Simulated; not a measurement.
# Ge2Zn2P4, PBE: a self-consistent calculation at fixed positions

Program: an electronic-structure code (development build), plane waves with its own PAW datasets. The cell is a slab in vacuum. It was generated, and needn't be a real material.

## Input

Lengths are in Å, energies in eV and positions fractional. Keys for the starting density, mixing and convergence are left out.

```yaml
crystal:
  lattice:
    - [7.920468, 0.0, 0.0]
    - [-0.14726, -6.637517, 0.0]
    - [0.0, 0.0, 13.019512]
  atoms:
    - { symbol: Ge, position: [0.831292, 0.803407, 0.148731] }
    - { symbol: Ge, position: [0.579002, 0.273918, 0.177535] }
    - { symbol: Zn, position: [0.313838, 0.778053, 0.174303] }
    - { symbol: Zn, position: [0.071278, 0.284091, 0.149332] }
    - { symbol: P, position: [0.566012, 0.614805, 0.102041] }
    - { symbol: P, position: [0.812626, 0.109483, 0.088779] }
    - { symbol: P, position: [0.061152, 0.614777, 0.09777] }
    - { symbol: P, position: [0.317909, 0.136059, 0.102463] }
kpoints:
  mp_grid: { grid: [3, 3, 1], shift: [0.5, 0.5, 0.0] }
magnetization:
  spin_polarized: false
scf:
  occupations: { method: fermi_dirac }
  lower_state_search: "off"
hamiltonian:
  pseudopotentials: { kind: paw }
  xc: pbe
basis:
  ecutwfc: 420
```

## Result

- Free energy: -18247.6035 eV per cell, -2280.9504 eV per atom (its zero depends on the PAW datasets)
- Energy extrapolated to zero smearing: -18247.5441 eV per cell
- Valence electrons: 72
- k-points at the start of the run: 5
- Spin: not polarised

Electrons near each atom are the smooth valence density's integral over a sphere (radii in Å: Ge 1.40, Zn 1.40, P 1.39). The spheres may overlap, only waves up to 11 Å⁻¹ are summed, and the values aren't ionic charges.

| Atom | Electrons |
|---|---|
| Ge 1 | 13.00 |
| Ge 2 | 12.74 |
| Zn 3 | 11.08 |
| Zn 4 | 11.35 |
| P 5 | 4.26 |
| P 6 | 4.48 |
| P 7 | 4.40 |
| P 8 | 4.33 |

Long-wave Fourier components of the smooth valence density, as its integral over the cell times exp(-iG·r), in electrons:

| h k l | d, Å | Re | Im |
|---|---|---|---|
| 0 0 1 | 13.020 | 42.0 | -53.9 |
| 1 0 0 | 7.918 | 0.55 | 2.50 |
| 1 0 1 | 6.766 | 4.11 | 3.18 |
| 1 0 -1 | 6.766 | 1.34 | 0.96 |
| 0 1 0 | 6.638 | 1.54 | -0.75 |
| 0 0 2 | 6.510 | -15.6 | -56.6 |
| 0 1 1 | 5.913 | 0.27 | -1.16 |
| 0 1 -1 | 5.913 | 1.71 | 1.07 |
| 1 -1 0 | 5.143 | 0.47 | -1.01 |
| 1 1 0 | 5.032 | 1.11 | 5.26 |
| 1 0 2 | 5.029 | 6.91 | -1.90 |
| 1 0 -2 | 5.029 | 2.29 | 3.52 |
| 1 -1 1 | 4.784 | 0.38 | 1.71 |
| 1 -1 -1 | 4.784 | 3.93 | 0.17 |

This state isn't known to be the ground state.
